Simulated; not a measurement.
# GeGa, PBEsol: a self-consistent calculation at fixed positions

Program: an electronic-structure code (development build), plane waves with its own PAW datasets. The cell is a known structure type with other elements put in, then strained and with its atoms displaced. It was generated, and needn't be a real material.

## Input

Lengths are in Å, energies in eV and positions fractional. Keys for the starting density, mixing and convergence are left out.

```yaml
crystal:
  lattice:
    - [-0.023632, 2.836758, 2.797467]
    - [2.815858, 0.007074, 2.766761]
    - [2.786939, 2.777133, 0.035993]
  atoms:
    - { symbol: Ge, position: [0.955039, 0.993474, 0.053841] }
    - { symbol: Ga, position: [0.32319, 0.263805, 0.20617] }
kpoints:
  mp_grid: { grid: [6, 6, 6], shift: [0.5, 0.0, 0.5] }
magnetization:
  spin_polarized: false
scf:
  occupations: { method: fermi_dirac }
  lower_state_search: "off"
hamiltonian:
  pseudopotentials: { kind: paw }
  xc: pbesol
basis:
  ecutwfc: 420
```

## Result

- Free energy: -7995.6229 eV per cell, -3997.8115 eV per atom (its zero depends on the PAW datasets)
- Energy extrapolated to zero smearing: -7995.6092 eV per cell
- Valence electrons: 27
- k-points at the start of the run: 108
- Spin: not polarised

Electrons near each atom are the smooth valence density's integral over a sphere (radii in Å: Ge 1.40, Ga 1.40). The spheres may overlap, only waves up to 11 Å⁻¹ are summed, and the values aren't ionic charges.

| Atom | Electrons |
|---|---|
| Ge 1 | 13.15 |
| Ga 2 | 12.35 |

Long-wave Fourier components of the smooth valence density, as its integral over the cell times exp(-iG·r), in electrons:

| h k l | d, Å | Re | Im |
|---|---|---|---|
| 1 0 0 | 3.269 | 5.50 | -5.66 |
| 1 1 1 | 3.233 | 12.6 | 8.94 |
| 0 1 0 | 3.221 | 9.22 | -8.96 |
| 0 0 1 | 3.178 | 12.0 | -12.3 |
| 0 1 1 | 2.813 | 0.30 | -4.37 |
| 1 0 1 | 2.802 | 0.69 | 1.09 |
| 1 1 0 | 2.764 | 1.33 | 7.44 |
| 1 -1 0 | 2.004 | 13.3 | -0.79 |
| 2 1 1 | 1.992 | 12.0 | -2.67 |
| 1 2 1 | 1.974 | 13.6 | -2.22 |
| 1 0 -1 | 1.969 | 10.9 | -0.41 |
| 1 1 2 | 1.967 | 13.7 | -2.48 |
| 0 1 -1 | 1.944 | 13.0 | 0.24 |
| 2 0 1 | 1.708 | 9.72 | 6.19 |

This state isn't known to be the ground state.
